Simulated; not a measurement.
# V4F8, r2SCAN: a self-consistent calculation at fixed positions

Program: an electronic-structure code (development build), plane waves with its own PAW datasets. The cell is a known structure type with other elements put in, at an estimated volume. It was generated, and needn't be a real material.

## Input

Lengths are in Å, energies in eV and positions fractional. Keys for the starting density, mixing and convergence are left out.

```yaml
crystal:
  lattice:
    - [3.29896992, 4.55515086, 0.0]
    - [0.5369175, 4.55515086, 4.57690524]
    - [3.83588741, 0.0, 4.57690524]
  atoms:
    - { symbol: V, position: [0.0, 0.0, 0.0], spin: 2.0 }
    - { symbol: V, position: [0.5, 0.5, 0.5], spin: -2.0 }
    - { symbol: V, position: [0.25, 0.25, 0.25], spin: 2.0 }
    - { symbol: V, position: [0.75, 0.75, 0.75], spin: -2.0 }
    - { symbol: F, position: [0.4812, 0.8156, 0.4795], spin: 0.0 }
    - { symbol: F, position: [0.9812, 0.3156, 0.9795], spin: 0.0 }
    - { symbol: F, position: [0.0656, 0.7312, 0.4737], spin: 0.0 }
    - { symbol: F, position: [0.5656, 0.2312, 0.9737], spin: 0.0 }
    - { symbol: F, position: [0.0188, 0.6844, 0.0205], spin: 0.0 }
    - { symbol: F, position: [0.5188, 0.1844, 0.5205], spin: 0.0 }
    - { symbol: F, position: [0.4344, 0.7688, 0.0263], spin: 0.0 }
    - { symbol: F, position: [0.9344, 0.2688, 0.5263], spin: 0.0 }
kpoints:
  mp_grid: { grid: [4, 4, 4], shift: [0.5, 0.5, 0.0] }
magnetization:
  spin_polarized: true
scf:
  occupations: { method: fermi_dirac, width: 0.1472 }
hamiltonian:
  pseudopotentials: { kind: paw }
  xc: r2scan
basis:
  ecutwfc: 500
```

## Result

- Free energy: -18157.0592 eV per cell, -1513.0883 eV per atom (its zero depends on the PAW datasets)
- Energy extrapolated to zero smearing: -18157.0519 eV per cell
- Valence electrons: 108
- k-points at the start of the run: 22
- Spin: collinear
- Total spin moment of the cell: about 0.0 μB

Electrons near each atom are the smooth valence density's integral over a sphere (radii in Å: V 1.40, F 0.96). The spheres may overlap, only waves up to 11 Å⁻¹ are summed, and the values aren't ionic charges. The spin moments are the program's own, from other spheres that don't overlap.

| Atom | Electrons | Spin moment, μB |
|---|---|---|
| V 1 | 12.80 | 2.09 |
| V 2 | 12.80 | -2.09 |
| V 3 | 12.80 | 2.09 |
| V 4 | 12.80 | -2.09 |
| F 5 | 6.84 | 0.00 |
| F 6 | 6.84 | 0.00 |
| F 7 | 6.84 | -0.04 |
| F 8 | 6.84 | 0.04 |
| F 9 | 6.84 | 0.04 |
| F 10 | 6.84 | -0.04 |
| F 11 | 6.84 | 0.00 |
| F 12 | 6.84 | 0.00 |

Long-wave Fourier components of the smooth valence density, as its integral over the cell times exp(-iG·r), in electrons:

| h k l | d, Å | Re | Im |
|---|---|---|---|
| 1 2 1 | 3.229 | 38.7 | 0.00 |
| 1 0 -1 | 3.229 | 38.7 | 0.00 |
| 1 1 2 | 2.825 | 31.0 | 0.00 |
| 0 1 -1 | 2.660 | 19.4 | 0.00 |
| 2 1 1 | 2.660 | 19.4 | 0.00 |
| 1 -1 0 | 2.528 | 9.56 | 0.00 |
| 0 0 2 | 2.401 | 36.6 | 0.00 |
| 2 2 2 | 2.401 | -36.6 | 0.00 |
| 0 2 2 | 2.288 | -3.72 | 0.00 |
| 2 2 0 | 2.278 | -3.30 | 0.00 |
| 0 2 0 | 2.211 | -29.3 | 0.00 |
| 2 0 0 | 2.211 | 29.3 | 0.00 |
| 1 3 2 | 2.045 | 16.8 | 0.00 |
| 1 -1 -2 | 2.045 | -16.8 | 0.00 |

This state isn't known to be the ground state.
